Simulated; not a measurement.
# IrO6Dy2Ca, r2SCAN: a self-consistent calculation at fixed positions

Program: an electronic-structure code (development build), plane waves with its own PAW datasets. The cell is a slab in vacuum. It was generated, and needn't be a real material.

## Input

Lengths are in Å, energies in eV and positions fractional. Keys for the starting density, mixing and convergence are left out.

```yaml
crystal:
  lattice:
    - [5.80426, 0.0, 0.0]
    - [-2.86352, -5.031593, 0.0]
    - [0.0, 0.0, 20.54553512]
  atoms:
    - { symbol: Ir, position: [0.384639, 0.624146, 0.46844101] }
    - { symbol: O, position: [0.225872, 0.768984, 0.41371519] }
    - { symbol: O, position: [0.218549, 0.299539, 0.41872816] }
    - { symbol: O, position: [0.544717, 0.513253, 0.5135868] }
    - { symbol: O, position: [0.556281, 0.940571, 0.53156511] }
    - { symbol: O, position: [0.037277, 0.403808, 0.53088285] }
    - { symbol: O, position: [0.700826, 0.782558, 0.42124077] }
    - { symbol: Dy, position: [0.703698, 0.337983, 0.41469423] }
    - { symbol: Dy, position: [0.031242, 0.969808, 0.53257551] }
    - { symbol: Ca, position: [0.698308, 0.270527, 0.58628481] }
kpoints:
  mp_grid: { grid: [4, 4, 1], shift: [0.0, 0.0, 0.0] }
magnetization:
  spin_polarized: false
scf:
  occupations: { method: fermi_dirac }
  lower_state_search: standard
hamiltonian:
  pseudopotentials: { kind: paw }
  xc: r2scan
efield:
  axis: 3
  dipole_correction: true
basis:
  ecutwfc: 500
```

## Result

- Free energy: -38407.5535 eV per cell, -3840.7553 eV per atom (its zero depends on the PAW datasets)
- Energy extrapolated to zero smearing: -38407.1103 eV per cell
- Valence electrons: 103
- k-points at the start of the run: 10
- Spin: not polarised

Electrons near each atom are the smooth valence density's integral over a sphere (radii in Å: Ir 1.40, O 0.95, Dy 1.40, Ca 1.40). The spheres may overlap, only waves up to 11 Å⁻¹ are summed, and the values aren't ionic charges.

| Atom | Electrons |
|---|---|
| Ir 1 | 17.44 |
| O 2 | 5.60 |
| O 3 | 5.61 |
| O 4 | 5.97 |
| O 5 | 5.69 |
| O 6 | 5.65 |
| O 7 | 5.67 |
| Dy 8 | 17.55 |
| Dy 9 | 17.63 |
| Ca 10 | 8.87 |

Long-wave Fourier components of the smooth valence density, as its integral over the cell times exp(-iG·r), in electrons:

| h k l | d, Å | Re | Im |
|---|---|---|---|
| 0 0 1 | 20.546 | -94.4 | -10.4 |
| 0 0 2 | 10.273 | 71.5 | 16.9 |
| 0 0 3 | 6.848 | -41.5 | -16.8 |
| 0 0 4 | 5.136 | 12.8 | 9.87 |
| 1 0 0 | 5.045 | -6.02 | 6.99 |
| 0 1 0 | 5.032 | -7.85 | -3.71 |
| 1 -1 0 | 5.011 | 0.30 | 2.80 |
| 1 0 1 | 4.899 | 4.92 | 0.69 |
| 1 0 -1 | 4.899 | 5.40 | -10.6 |
| 0 1 1 | 4.887 | 7.81 | 10.2 |
| 0 1 -1 | 4.887 | 5.46 | -6.62 |
| 1 -1 1 | 4.868 | -2.21 | -2.46 |
| 1 -1 -1 | 4.868 | -1.88 | -5.79 |
| 1 0 2 | 4.528 | -2.31 | -11.0 |

This state isn't known to be the ground state.
